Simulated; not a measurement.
# O16Be12Sr4, PBE: a self-consistent calculation at fixed positions

Program: an electronic-structure code (development build), plane waves with its own PAW datasets. The cell is a slab in vacuum. It was generated, and needn't be a real material.

## Input

Lengths are in Å, energies in eV and positions fractional. Keys for the starting density, mixing and convergence are left out.

```yaml
crystal:
  lattice:
    - [4.696127, 0.0, 0.0]
    - [-2.343985, 3.926046, 0.0]
    - [0.0, 0.0, 32.83569589]
  atoms:
    - { symbol: O, position: [0.644505, 0.291523, 0.39438333] }
    - { symbol: O, position: [0.612103, 0.21578, 0.65356502] }
    - { symbol: O, position: [0.320159, 0.650406, 0.26109491] }
    - { symbol: O, position: [0.294826, 0.594215, 0.52359406] }
    - { symbol: Be, position: [0.991544, 0.993505, 0.32275978] }
    - { symbol: Be, position: [0.949152, 0.904885, 0.58638313] }
    - { symbol: Be, position: [0.996411, 0.930902, 0.45920652] }
    - { symbol: Be, position: [0.900783, 0.822282, 0.72121014] }
    - { symbol: O, position: [0.655803, 0.008729, 0.32492467] }
    - { symbol: O, position: [0.629676, 0.922761, 0.58688339] }
    - { symbol: O, position: [0.301952, 0.275187, 0.45621837] }
    - { symbol: O, position: [0.283257, 0.184315, 0.72092259] }
    - { symbol: O, position: [0.007119, 0.655003, 0.32730701] }
    - { symbol: O, position: [0.988907, 0.572662, 0.58906404] }
    - { symbol: O, position: [0.632131, 0.913146, 0.45590088] }
    - { symbol: O, position: [0.587344, 0.861619, 0.72046803] }
    - { symbol: O, position: [0.305844, 0.28955, 0.32680044] }
    - { symbol: O, position: [0.284757, 0.222037, 0.58649894] }
    - { symbol: O, position: [0.966314, 0.596542, 0.45775774] }
    - { symbol: O, position: [0.959019, 0.553693, 0.72103998] }
    - { symbol: Sr, position: [0.339473, 0.655739, 0.39224679] }
    - { symbol: Sr, position: [0.262685, 0.572217, 0.65608679] }
    - { symbol: Sr, position: [0.658358, 0.311205, 0.25886462] }
    - { symbol: Sr, position: [0.61244, 0.224572, 0.52518779] }
    - { symbol: Be, position: [0.295405, 0.598582, 0.47451363] }
    - { symbol: Be, position: [0.301488, 0.54299, 0.74113538] }
    - { symbol: Be, position: [0.310396, 0.624092, 0.30669638] }
    - { symbol: Be, position: [0.281356, 0.602245, 0.57232312] }
    - { symbol: Be, position: [0.633629, 0.306486, 0.34648225] }
    - { symbol: Be, position: [0.614422, 0.243034, 0.60911375] }
    - { symbol: Be, position: [0.662993, 0.294347, 0.439765] }
    - { symbol: Be, position: [0.60251, 0.228485, 0.70098002] }
kpoints:
  mp_grid: { grid: [5, 5, 1], shift: [0.5, 0.5, 0.0] }
magnetization:
  spin_polarized: false
scf:
  occupations: { method: fermi_dirac }
  lower_state_search: "off"
hamiltonian:
  pseudopotentials: { kind: paw }
  xc: pbe
efield:
  axis: 3
  dipole_correction: true
basis:
  ecutwfc: 420
```

## Result

- Free energy: -24410.7940 eV per cell, -762.8373 eV per atom (its zero depends on the PAW datasets)
- Energy extrapolated to zero smearing: -24410.7915 eV per cell
- Valence electrons: 160
- k-points at the start of the run: 13
- Spin: not polarised

Electrons near each atom are the smooth valence density's integral over a sphere (radii in Å: O 0.95, Be 1.31, Sr 1.40). The spheres may overlap, only waves up to 11 Å⁻¹ are summed, and the values aren't ionic charges.

| Atom | Electrons |
|---|---|
| O 1 | 5.87 |
| O 2 | 5.88 |
| O 3 | 5.70 |
| O 4 | 5.81 |
| Be 5 | 4.99 |
| Be 6 | 4.67 |
| Be 7 | 4.93 |
| Be 8 | 4.88 |
| O 9 | 5.86 |
| O 10 | 5.91 |
| O 11 | 5.90 |
| O 12 | 5.81 |
| O 13 | 5.84 |
| O 14 | 5.94 |
| O 15 | 5.85 |
| O 16 | 5.87 |
| O 17 | 5.95 |
| O 18 | 5.87 |
| O 19 | 5.98 |
| O 20 | 5.91 |
| Sr 21 | 8.13 |
| Sr 22 | 8.12 |
| Sr 23 | 8.03 |
| Sr 24 | 8.14 |
| Be 25 | 4.86 |
| Be 26 | 3.34 |
| Be 27 | 4.69 |
| Be 28 | 5.37 |
| Be 29 | 4.63 |
| Be 30 | 4.77 |
| Be 31 | 5.10 |
| Be 32 | 4.62 |

Long-wave Fourier components of the smooth valence density, as its integral over the cell times exp(-iG·r), in electrons:

| h k l | d, Å | Re | Im |
|---|---|---|---|
| 0 0 1 | 32.836 | -96.8 | -1.78 |
| 0 0 2 | 16.418 | -7.60 | -0.15 |
| 0 0 3 | 10.945 | 31.5 | 1.06 |
| 0 0 4 | 8.209 | 8.67 | 0.13 |
| 0 0 5 | 6.567 | -19.1 | 1.16 |
| 0 0 6 | 5.473 | -11.7 | 0.68 |
| 0 0 7 | 4.691 | 23.9 | -13.7 |
| 0 0 8 | 4.104 | -5.46 | 23.9 |
| 1 0 0 | 4.032 | -23.0 | -7.48 |
| 1 -1 0 | 4.029 | -27.4 | 3.81 |
| 1 0 1 | 4.002 | 16.1 | 8.96 |
| 1 0 -1 | 4.002 | 11.4 | 0.58 |
| 1 -1 1 | 3.998 | 15.2 | -0.81 |
| 1 -1 -1 | 3.998 | 17.0 | -6.10 |

This state isn't known to be the ground state.
